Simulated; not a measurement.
# Pb4Te4Mn2, HSE06: a self-consistent calculation at fixed positions

Program: an electronic-structure code (development build), plane waves with its own PAW datasets. The cell is a known structure type with other elements put in, at an estimated volume. It was generated, and needn't be a real material.

## Input

Lengths are in Å, energies in eV and positions fractional. Keys for the starting density, mixing and convergence are left out.

```yaml
crystal:
  lattice:
    - [0.0, 0.0, 6.791632]
    - [7.575538, 0.0, 0.0]
    - [3.787769, 7.22925, -3.395816]
  atoms:
    - { symbol: Pb, position: [0.14641, 0.18569, 0.29282] }
    - { symbol: Pb, position: [0.85359, 0.81431, 0.70718] }
    - { symbol: Pb, position: [0.35359, 0.47851, 0.70718] }
    - { symbol: Pb, position: [0.64641, 0.52149, 0.29282] }
    - { symbol: Te, position: [0.89905, 0.28505, 0.7981] }
    - { symbol: Te, position: [0.10095, 0.71495, 0.2019] }
    - { symbol: Te, position: [0.60095, 0.08315, 0.2019] }
    - { symbol: Te, position: [0.39905, 0.91685, 0.7981] }
    - { symbol: Mn, position: [0.25, 0.0, 0.0] }
    - { symbol: Mn, position: [0.75, 0.0, 0.0] }
kpoints:
  mp_grid: { grid: [2, 2, 2], shift: [0, 0, 0] }
magnetization:
  spin_polarized: false
scf:
  occupations: { method: fermi_dirac }
hamiltonian:
  pseudopotentials: { kind: paw }
  xc: hse06
basis:
  ecutwfc: 420
```

## Result

The hybrid ran on the mesh above. Its free energy and density were then corrected to a 3×3×3 mesh, by adding the change that a PBE run showed between the two meshes.

- Free energy: -83366.2449 eV per cell, -8336.6245 eV per atom (its zero depends on the PAW datasets)
- Valence electrons: 150
- k-points at the start of the run: 5
- Spin: not polarised

Electrons near each atom are the smooth valence density's integral over a sphere (radii in Å: Pb 1.40, Te 1.40, Mn 1.40). The spheres may overlap, only waves up to 11 Å⁻¹ are summed, and the values aren't ionic charges.

| Atom | Electrons |
|---|---|
| Pb 1 | 11.76 |
| Pb 2 | 11.76 |
| Pb 3 | 11.76 |
| Pb 4 | 11.76 |
| Te 5 | 14.10 |
| Te 6 | 14.10 |
| Te 7 | 14.10 |
| Te 8 | 14.10 |
| Mn 9 | 14.30 |
| Mn 10 | 14.30 |

Long-wave Fourier components of the smooth valence density, as its integral over the cell times exp(-iG·r), in electrons:

| h k l | d, Å | Re | Im |
|---|---|---|---|
| 0 0 1 | 7.229 | 32.1 | 0.00 |
| 0 1 0 | 6.710 | 31.6 | 0.00 |
| 0 1 1 | 6.710 | 31.6 | 0.00 |
| 1 1 1 | 4.144 | 8.97 | 0.00 |
| 1 1 -1 | 4.144 | -8.97 | 0.00 |
| 1 -1 0 | 4.144 | -8.97 | 0.00 |
| 1 -1 -2 | 4.144 | 8.97 | 0.00 |
| 0 1 2 | 4.066 | 35.4 | 0.00 |
| 0 1 -1 | 4.066 | 35.4 | 0.00 |
| 0 2 1 | 3.788 | -25.3 | 0.00 |
| 0 0 2 | 3.615 | -43.0 | 0.00 |
| 2 0 -1 | 3.396 | 52.3 | 0.00 |
| 0 2 0 | 3.355 | 18.3 | 0.00 |
| 0 2 2 | 3.355 | 18.3 | 0.00 |

This state isn't known to be the ground state.
